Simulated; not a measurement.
# Al7, a composed functional: a self-consistent calculation at fixed positions

Program: an electronic-structure code (development build), plane waves with its own PAW datasets. The system is an isolated atom, molecule or cluster in a periodic box.

## Input

Lengths are in Å, energies in eV and positions fractional. Keys for the starting density, mixing and convergence are left out.

```yaml
crystal:
  lattice:
    - [14.709364, 0.0, 0.0]
    - [0.0, 12.880203, 0.0]
    - [0.0, 0.0, 13.943572]
  atoms:
    - { symbol: Al, position: [0.515034322, 0.616743979, 0.335501296], spin: 0.1429 }
    - { symbol: Al, position: [0.585138485, 0.410021922, 0.344305715], spin: 0.1429 }
    - { symbol: Al, position: [0.667125163, 0.564094217, 0.448570984], spin: 0.1429 }
    - { symbol: Al, position: [0.48463119, 0.383256021, 0.664498704], spin: 0.1429 }
    - { symbol: Al, position: [0.332874837, 0.426557874, 0.541955131], spin: 0.1429 }
    - { symbol: Al, position: [0.413262558, 0.582942542, 0.655639844], spin: 0.1429 }
    - { symbol: Al, position: [0.500863648, 0.497296004, 0.497134682], spin: 0.1429 }
kpoints:
  mp_grid: { grid: [1, 1, 1], shift: [0.0, 0.0, 0.0] }
magnetization:
  spin_polarized: true
scf:
  occupations: { method: fermi_dirac }
hamiltonian:
  pseudopotentials: { kind: paw }
  xc:
    exchange: { pbe: { weight: 1.0, kappa: 0.604, mu: 0.1037 } }
    correlation: { pbe: { weight: 1.0, beta: 0.089 } }
basis:
  ecutwfc: 420
```

## Result

- Free energy: -3604.3128 eV per cell, -514.9018 eV per atom (its zero depends on the PAW datasets)
- Energy extrapolated to zero smearing: -3604.1655 eV per cell
- Valence electrons: 21
- k-points at the start of the run: 1
- Spin: collinear
- Total spin moment of the cell: about 4.7 μB

Electrons near each atom are the smooth valence density's integral over a sphere (radii in Å: Al 1.40). The spheres may overlap, only waves up to 11 Å⁻¹ are summed, and the values aren't ionic charges. The spin moments are the program's own, from other spheres that don't overlap.

| Atom | Electrons | Spin moment, μB |
|---|---|---|
| Al 1 | 1.70 | 0.24 |
| Al 2 | 1.72 | 0.23 |
| Al 3 | 1.74 | 0.22 |
| Al 4 | 1.70 | 0.23 |
| Al 5 | 1.71 | 0.23 |
| Al 6 | 1.71 | 0.23 |
| Al 7 | 2.03 | 0.15 |

Long-wave Fourier components of the smooth valence density, as its integral over the cell times exp(-iG·r), in electrons:

| h k l | d, Å | Re | Im |
|---|---|---|---|
| 1 0 0 | 14.709 | -15.9 | -0.01 |
| 0 0 1 | 13.944 | -14.0 | -0.22 |
| 0 1 0 | 12.880 | -16.4 | -0.30 |
| 1 0 1 | 10.120 | 14.1 | 0.17 |
| 1 0 -1 | 10.120 | 6.22 | -0.09 |
| 1 1 0 | 9.690 | 11.5 | 0.18 |
| 1 -1 0 | 9.690 | 13.2 | -0.22 |
| 0 1 1 | 9.461 | 12.6 | 0.39 |
| 0 1 -1 | 9.461 | 9.90 | 0.10 |
| 1 1 1 | 7.957 | -11.4 | -0.25 |
| 1 1 -1 | 7.957 | -2.74 | -0.06 |
| 1 -1 1 | 7.957 | -11.1 | 0.10 |
| 1 -1 -1 | 7.957 | -7.37 | 0.22 |
| 2 0 0 | 7.355 | 6.57 | 0.00 |

This state isn't known to be the ground state.
